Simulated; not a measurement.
# Dy2N2, PBE +U: a self-consistent calculation at fixed positions

Program: an electronic-structure code (development build), plane waves with its own PAW datasets. The cell matches entry 9008624 of the Crystallography Open Database, at 0.978 times its volume per atom.

## Input

Lengths are in Å, energies in eV and positions fractional. Keys for the starting density, mixing and convergence are left out.

```yaml
crystal:
  lattice:
    - [2.43393432, 4.86786864, 2.43393432]
    - [2.43393432, 0.0, 2.43393432]
    - [-2.43393432, 0.0, 2.43393432]
  atoms:
    - { symbol: Dy, position: [0.0, 0.0, 0.0] }
    - { symbol: Dy, position: [0.5, 0.0, 0.5] }
    - { symbol: "N", position: [0.0, 0.5, 0.5] }
    - { symbol: "N", position: [0.5, 0.5, 0.0] }
kpoints:
  mp_grid: { grid: [4, 6, 5], shift: [0.0, 0.5, 0.0] }
magnetization:
  spin_polarized: true
scf:
  occupations: { method: fermi_dirac }
hamiltonian:
  pseudopotentials: { kind: paw }
  xc: pbe
  hubbard: { projectors: atomic, sites: [{ species: Dy, l: f, u_eff: 4.41 }] }
basis:
  ecutwfc: 420
```

## Result

- Free energy: -21983.9789 eV per cell, -5495.9947 eV per atom (its zero depends on the PAW datasets)
- Energy extrapolated to zero smearing: -21983.9769 eV per cell
- Valence electrons: 50
- k-points at the start of the run: 60 (the crystal's symmetry wasn't imposed)
- Spin: collinear
- Total spin moment of the cell: about 10.0 μB

Electrons near each atom are the smooth valence density's integral over a sphere (radii in Å: Dy 1.40, N 1.02). The spheres may overlap, only waves up to 11 Å⁻¹ are summed, and the values aren't ionic charges. The spin moments are the program's own, from other spheres that don't overlap.

| Atom | Electrons | Spin moment, μB |
|---|---|---|
| Dy 1 | 17.92 | 4.95 |
| Dy 2 | 17.92 | 4.95 |
| N 3 | 4.84 | -0.07 |
| N 4 | 4.84 | -0.07 |

Long-wave Fourier components of the smooth valence density, as its integral over the cell times exp(-iG·r), in electrons:

| h k l | d, Å | Re | Im |
|---|---|---|---|
| 0 1 0 | 2.811 | 17.2 | 0.00 |
| 1 0 1 | 2.811 | 17.3 | 0.00 |
| 1 0 -1 | 2.811 | 17.3 | 0.00 |
| 2 1 0 | 2.811 | 17.2 | 0.00 |
| 1 1 1 | 2.434 | 26.8 | 0.00 |
| 1 1 -1 | 2.434 | 26.8 | 0.00 |
| 2 0 0 | 2.434 | 26.8 | 0.00 |
| 2 0 1 | 1.987 | 0.04 | 0.00 |
| 2 0 -1 | 1.987 | -0.04 | 0.00 |
| 0 0 2 | 1.721 | 16.7 | 0.00 |
| 1 -1 1 | 1.721 | 16.6 | 0.00 |
| 1 -1 -1 | 1.721 | 16.6 | 0.00 |
| 2 2 0 | 1.721 | 16.6 | 0.00 |
| 3 1 1 | 1.721 | 16.6 | 0.00 |

This state isn't known to be the ground state. An open f shell has many self-consistent states, and a run often ends in a higher one.
